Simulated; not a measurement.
# Rh2TbGe2, PBE: a self-consistent calculation at fixed positions

Program: an electronic-structure code (development build), plane waves with its own PAW datasets. The cell is a known structure type with other elements put in, then strained and with its atoms displaced. It was generated, and needn't be a real material.

## Input

Lengths are in Å, energies in eV and positions fractional. Keys for the starting density, mixing and convergence are left out.

```yaml
crystal:
  lattice:
    - [0.017359, 3.943805, -0.016983]
    - [3.958576, 0.017359, 0.001093]
    - [1.986645, 2.001125, -4.781912]
  atoms:
    - { symbol: Rh, position: [0.735795, 0.282168, 0.499279] }
    - { symbol: Rh, position: [0.244934, 0.786487, 0.495867] }
    - { symbol: Tb, position: [0.047988, 0.013542, 0.965138] }
    - { symbol: Ge, position: [0.345223, 0.378006, 0.253908] }
    - { symbol: Ge, position: [0.626083, 0.607261, 0.74189] }
kpoints:
  mp_grid: { grid: [5, 5, 4], shift: [0.0, 0.5, 0.5] }
magnetization:
  spin_polarized: false
scf:
  occupations: { method: fermi_dirac }
  lower_state_search: "off"
hamiltonian:
  pseudopotentials: { kind: paw }
  xc: pbe
basis:
  ecutwfc: 420
```

## Result

- Free energy: -31336.1907 eV per cell, -6267.2381 eV per atom (its zero depends on the PAW datasets)
- Energy extrapolated to zero smearing: -31335.7826 eV per cell
- Valence electrons: 81
- k-points at the start of the run: 50
- Spin: not polarised

Electrons near each atom are the smooth valence density's integral over a sphere (radii in Å: Rh 1.40, Tb 1.40, Ge 1.40). The spheres may overlap, only waves up to 11 Å⁻¹ are summed, and the values aren't ionic charges.

| Atom | Electrons |
|---|---|
| Rh 1 | 17.03 |
| Rh 2 | 16.94 |
| Tb 3 | 17.06 |
| Ge 4 | 14.04 |
| Ge 5 | 14.16 |

Long-wave Fourier components of the smooth valence density, as the integral over the cell of the density times exp(-iG·r), in electrons:

| h k l | d, Å | Re | Im |
|---|---|---|---|
| 0 0 1 | 4.774 | -14.1 | 2.88 |
| 0 1 0 | 3.657 | -2.46 | -1.95 |
| 1 0 1 | 3.656 | -2.20 | -2.75 |
| 0 1 1 | 3.656 | -0.32 | 1.00 |
| 1 0 0 | 3.634 | -1.53 | -5.25 |
| 1 1 1 | 2.806 | 9.21 | 3.81 |
| 1 -1 0 | 2.782 | 9.61 | -7.08 |
| 1 0 2 | 2.487 | 21.5 | 2.71 |
| 0 1 -1 | 2.481 | 20.8 | -2.45 |
| 0 1 2 | 2.480 | 22.8 | 4.44 |
| 1 0 -1 | 2.466 | 22.8 | -3.81 |
| 1 1 2 | 2.425 | 26.1 | -1.83 |
| 1 1 0 | 2.413 | 25.3 | -6.37 |
| 1 -1 1 | 2.410 | 28.1 | 5.12 |

This state isn't known to be the ground state. Spin polarisation was switched off, and a magnetic state may lie much lower.
